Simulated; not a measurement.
# Ti2O4, a composed functional: a self-consistent calculation at fixed positions

Program: an electronic-structure code (development build), plane waves with its own PAW datasets. The cell is strained, with displaced atoms. It was generated, and needn't be a real material.

## Input

Lengths are in Å, energies in eV and positions fractional. Keys for the starting density, mixing and convergence are left out.

```yaml
crystal:
  lattice:
    - [-0.04297, 3.765587, 0.002822]
    - [3.77541, -0.04297, 0.011411]
    - [1.851874, 1.857761, -4.73721]
  atoms:
    - { symbol: Ti, position: [0.964035, 0.053508, 0.00282] }
    - { symbol: Ti, position: [0.748353, 0.229462, 0.536845] }
    - { symbol: O, position: [0.243667, 0.175665, 0.602989] }
    - { symbol: O, position: [0.894939, 0.451221, 0.104004] }
    - { symbol: O, position: [0.542419, 0.041889, 0.922987] }
    - { symbol: O, position: [0.779711, 0.735653, 0.379486] }
kpoints:
  mp_grid: { grid: [5, 5, 4], shift: [0.0, 0.5, 0.5] }
magnetization:
  spin_polarized: false
scf:
  occupations: { method: fermi_dirac }
  lower_state_search: "off"
hamiltonian:
  pseudopotentials: { kind: paw }
  xc:
    exchange: { pbe: { weight: 1.0, kappa: 0.806, mu: 0.1815 } }
    correlation: pbesol
basis:
  ecutwfc: 420
```

## Result

- Free energy: -7253.8937 eV per cell, -1208.9823 eV per atom (its zero depends on the PAW datasets)
- Energy extrapolated to zero smearing: -7253.8937 eV per cell
- Valence electrons: 48
- k-points at the start of the run: 50
- Spin: not polarised

Electrons near each atom are the smooth valence density's integral over a sphere (radii in Å: Ti 1.40, O 0.95). The spheres may overlap, only waves up to 11 Å⁻¹ are summed, and the values aren't ionic charges.

| Atom | Electrons |
|---|---|
| Ti 1 | 12.71 |
| Ti 2 | 12.41 |
| O 3 | 5.82 |
| O 4 | 5.78 |
| O 5 | 5.85 |
| O 6 | 5.80 |

Long-wave Fourier components of the smooth valence density, as its integral over the cell times exp(-iG·r), in electrons:

| h k l | d, Å | Re | Im |
|---|---|---|---|
| 0 0 1 | 4.744 | 1.13 | 0.72 |
| 0 1 0 | 3.515 | 10.4 | -12.8 |
| 1 0 0 | 3.501 | 7.91 | 14.0 |
| 0 1 1 | 3.500 | 13.0 | 9.46 |
| 1 0 1 | 3.498 | 11.6 | -7.17 |
| 1 -1 0 | 2.696 | -1.27 | 0.03 |
| 1 1 1 | 2.636 | -0.70 | 0.63 |
| 0 1 -1 | 2.432 | -1.61 | -3.45 |
| 1 0 -1 | 2.424 | -0.05 | 2.72 |
| 1 0 2 | 2.420 | 1.26 | 1.48 |
| 0 1 2 | 2.417 | -2.30 | -4.81 |
| 0 0 2 | 2.372 | 15.4 | -3.19 |
| 1 -1 1 | 2.348 | -1.42 | 2.01 |
| 1 -1 -1 | 2.341 | -0.13 | 4.86 |

This state isn't known to be the ground state.
